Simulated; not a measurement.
# O8Be6Sr2, r2SCAN: a self-consistent calculation at fixed positions

Program: an electronic-structure code (development build), plane waves with its own PAW datasets. The cell is a slab in vacuum. It was generated, and needn't be a real material.

## Input

Lengths are in Å, energies in eV and positions fractional. Keys for the starting density, mixing and convergence are left out.

```yaml
crystal:
  lattice:
    - [8.54112, 0.0, 0.0]
    - [0.016286, -4.322768, 0.0]
    - [0.0, 0.0, 13.36291]
  atoms:
    - { symbol: O, position: [0.257578, 0.244374, 0.048582] }
    - { symbol: O, position: [0.743957, 0.231608, 0.256295] }
    - { symbol: Be, position: [0.993833, 0.767729, 0.139641] }
    - { symbol: Be, position: [0.489333, 0.764958, 0.155028] }
    - { symbol: O, position: [0.000738, 0.909945, 0.044272] }
    - { symbol: O, position: [0.494275, 0.948838, 0.242162] }
    - { symbol: O, position: [0.012391, 0.436309, 0.161793] }
    - { symbol: O, position: [0.501254, 0.938467, 0.054554] }
    - { symbol: O, position: [0.012061, 0.952573, 0.25539] }
    - { symbol: O, position: [0.50198, 0.425628, 0.148554] }
    - { symbol: Sr, position: [0.231394, 0.232669, 0.262397] }
    - { symbol: Sr, position: [0.748698, 0.255687, 0.043437] }
    - { symbol: Be, position: [0.563649, 0.276731, 0.25429] }
    - { symbol: Be, position: [0.923816, 0.281283, 0.255255] }
    - { symbol: Be, position: [0.077369, 0.235112, 0.054026] }
    - { symbol: Be, position: [0.423245, 0.234824, 0.035881] }
kpoints:
  mp_grid: { grid: [2, 4, 1], shift: [0.0, 0.0, 0.0] }
magnetization:
  spin_polarized: false
scf:
  occupations: { method: fermi_dirac }
  lower_state_search: "off"
hamiltonian:
  pseudopotentials: { kind: paw }
  xc: r2scan
basis:
  ecutwfc: 500
```

## Result

- Free energy: -12232.5872 eV per cell, -764.5367 eV per atom (its zero depends on the PAW datasets)
- Energy extrapolated to zero smearing: -12232.5871 eV per cell
- Valence electrons: 80
- k-points at the start of the run: 6
- Spin: not polarised

Electrons near each atom are the smooth valence density's integral over a sphere (radii in Å: O 0.95, Be 1.31, Sr 1.40). The spheres may overlap, only waves up to 11 Å⁻¹ are summed, and the values aren't ionic charges.

| Atom | Electrons |
|---|---|
| O 1 | 5.86 |
| O 2 | 5.79 |
| Be 3 | 5.08 |
| Be 4 | 5.78 |
| O 5 | 5.87 |
| O 6 | 5.89 |
| O 7 | 5.94 |
| O 8 | 5.86 |
| O 9 | 5.78 |
| O 10 | 5.90 |
| Sr 11 | 8.15 |
| Sr 12 | 8.01 |
| Be 13 | 4.27 |
| Be 14 | 4.19 |
| Be 15 | 3.94 |
| Be 16 | 4.80 |

Long-wave Fourier components of the smooth valence density, as its integral over the cell times exp(-iG·r), in electrons:

| h k l | d, Å | Re | Im |
|---|---|---|---|
| 0 0 1 | 13.363 | 37.7 | -53.0 |
| 1 0 0 | 8.541 | 0.26 | -1.17 |
| 1 0 1 | 7.197 | -2.87 | 0.25 |
| 1 0 -1 | 7.197 | 0.47 | 1.17 |
| 0 0 2 | 6.681 | -10.0 | -27.9 |
| 1 0 2 | 5.263 | -1.10 | 3.81 |
| 1 0 -2 | 5.263 | -1.36 | -0.34 |
| 0 0 3 | 4.454 | 5.38 | 2.39 |
| 0 1 0 | 4.323 | 12.0 | -21.4 |
| 2 0 0 | 4.271 | 12.9 | -2.78 |
| 0 1 1 | 4.113 | -10.6 | -15.2 |
| 0 1 -1 | 4.113 | 18.5 | -2.29 |
| 2 0 1 | 4.068 | 4.95 | -10.7 |
| 2 0 -1 | 4.068 | 10.6 | 10.7 |

This state isn't known to be the ground state.
